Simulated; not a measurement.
# Cs3Sb4, r2SCAN: a self-consistent calculation at fixed positions

Program: an electronic-structure code (development build), plane waves with its own PAW datasets. The cell is a crystal's, with a point defect. It was generated, and needn't be a real material.

## Input

Lengths are in Å, energies in eV and positions fractional. Keys for the starting density, mixing and convergence are left out.

```yaml
crystal:
  lattice:
    - [-3.419118, 0.028105, 3.429822]
    - [3.511072, -7.043122, 3.465566]
    - [3.456196, 7.044457, 3.523111]
  atoms:
    - { symbol: Cs, position: [0.007698, 0.990977, 0.023465] }
    - { symbol: Cs, position: [0.490546, 0.964296, 0.462047] }
    - { symbol: Cs, position: [0.462023, 0.524345, 0.025278] }
    - { symbol: Sb, position: [0.989535, 0.237884, 0.73503] }
    - { symbol: Sb, position: [0.988549, 0.768686, 0.246576] }
    - { symbol: Sb, position: [0.504876, 0.253434, 0.262854] }
    - { symbol: Sb, position: [0.481245, 0.76582, 0.767044] }
kpoints:
  mp_grid: { grid: [4, 3, 3], shift: [0.0, 0.0, 0.5] }
magnetization:
  spin_polarized: false
scf:
  occupations: { method: gaussian, width: 0.193 }
  lower_state_search: "off"
hamiltonian:
  pseudopotentials: { kind: paw }
  xc: r2scan
basis:
  ecutwfc: 500
```

## Result

- Free energy: -43047.1191 eV per cell, -6149.5884 eV per atom (its zero depends on the PAW datasets)
- Energy extrapolated to zero smearing: -43046.9728 eV per cell
- Valence electrons: 87
- k-points at the start of the run: 19
- Spin: not polarised

Electrons near each atom are the smooth valence density's integral over a sphere (radii in Å: Cs 1.40, Sb 1.40). The spheres may overlap, only waves up to 11 Å⁻¹ are summed, and the values aren't ionic charges.

| Atom | Electrons |
|---|---|
| Cs 1 | 6.74 |
| Cs 2 | 6.74 |
| Cs 3 | 6.72 |
| Sb 4 | 12.88 |
| Sb 5 | 13.11 |
| Sb 6 | 12.91 |
| Sb 7 | 12.92 |

Long-wave Fourier components of the smooth valence density, as its integral over the cell times exp(-iG·r), in electrons:

| h k l | d, Å | Re | Im |
|---|---|---|---|
| 0 0 1 | 8.083 | 6.83 | -4.17 |
| 0 1 0 | 8.082 | 11.1 | 3.14 |
| 0 1 -1 | 7.043 | -7.11 | 4.49 |
| 0 1 1 | 4.934 | -4.70 | 3.28 |
| 1 0 0 | 4.843 | -5.32 | -1.31 |
| 0 1 -2 | 4.240 | 3.68 | -0.35 |
| 0 2 -1 | 4.240 | 2.72 | -0.22 |
| 1 0 1 | 4.171 | 5.12 | -0.14 |
| 1 -1 0 | 4.161 | 4.18 | 1.96 |
| 1 1 0 | 4.147 | 7.79 | -0.71 |
| 1 0 -1 | 4.138 | 2.20 | -2.39 |
| 0 0 2 | 4.042 | -29.7 | 0.87 |
| 0 2 0 | 4.041 | -29.4 | 4.66 |
| 1 -1 1 | 4.012 | -29.2 | -3.13 |

This state isn't known to be the ground state.
